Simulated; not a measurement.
# Sn4Sr2Cu2, a composed functional: a self-consistent calculation at fixed positions

Program: an electronic-structure code (development build), plane waves with its own PAW datasets. The cell is strained, with displaced atoms. It was generated, and needn't be a real material.

## Input

Lengths are in Å, energies in eV and positions fractional. Keys for the starting density, mixing and convergence are left out.

```yaml
crystal:
  lattice:
    - [4.62978, 0.084814, -0.003414]
    - [2.133478, -10.165271, -0.321122]
    - [0.003377, -0.147699, -4.522103]
  atoms:
    - { symbol: Sn, position: [0.050792, 0.89374, 0.754727] }
    - { symbol: Sn, position: [0.939908, 0.104767, 0.276284] }
    - { symbol: Sr, position: [0.438553, 0.215642, 0.75736] }
    - { symbol: Sr, position: [0.532145, 0.758248, 0.254129] }
    - { symbol: Sn, position: [0.761978, 0.488131, 0.751429] }
    - { symbol: Sn, position: [0.278166, 0.48293, 0.258024] }
    - { symbol: Cu, position: [0.153337, 0.661568, 0.729985] }
    - { symbol: Cu, position: [0.83595, 0.340708, 0.219307] }
kpoints:
  mp_grid: { grid: [4, 2, 4], shift: [0.5, 0.0, 0.0] }
magnetization:
  spin_polarized: false
scf:
  occupations: { method: cold, width: 0.0454 }
  lower_state_search: "off"
hamiltonian:
  pseudopotentials: { kind: paw }
  xc: { exchange: b88, correlation: pbe }
basis:
  ecutwfc: 420
```

## Result

- Free energy: -44561.7105 eV per cell, -5570.2138 eV per atom (its zero depends on the PAW datasets)
- Energy extrapolated to zero smearing: -44561.7097 eV per cell
- Valence electrons: 114
- k-points at the start of the run: 16
- Spin: not polarised

Electrons near each atom are the smooth valence density's integral over a sphere (radii in Å: Sn 1.40, Sr 1.40, Cu 1.40). The spheres may overlap, only waves up to 11 Å⁻¹ are summed, and the values aren't ionic charges.

| Atom | Electrons |
|---|---|
| Sn 1 | 12.29 |
| Sn 2 | 12.30 |
| Sr 3 | 8.04 |
| Sr 4 | 8.06 |
| Sn 5 | 12.28 |
| Sn 6 | 12.26 |
| Cu 7 | 18.52 |
| Cu 8 | 18.66 |

Long-wave Fourier components of the smooth valence density, as its integral over the cell times exp(-iG·r), in electrons:

| h k l | d, Å | Re | Im |
|---|---|---|---|
| 0 1 0 | 10.187 | -22.7 | -1.96 |
| 0 2 0 | 5.093 | -0.90 | 2.04 |
| 1 0 0 | 4.548 | 24.4 | 0.14 |
| 0 0 1 | 4.515 | -0.66 | 0.32 |
| 1 1 0 | 4.478 | 29.7 | 0.09 |
| 0 1 1 | 4.229 | -29.2 | -2.45 |
| 0 1 -1 | 4.034 | 26.5 | -4.66 |
| 1 -1 0 | 3.890 | -18.6 | -1.32 |
| 1 2 0 | 3.761 | -11.7 | 2.30 |
| 0 2 1 | 3.491 | 12.1 | 5.96 |
| 0 3 0 | 3.396 | 2.05 | -6.56 |
| 0 2 -1 | 3.276 | -14.3 | 5.88 |
| 1 0 -1 | 3.222 | -17.0 | 0.17 |
| 1 1 1 | 3.207 | -24.4 | -6.91 |

This state isn't known to be the ground state.
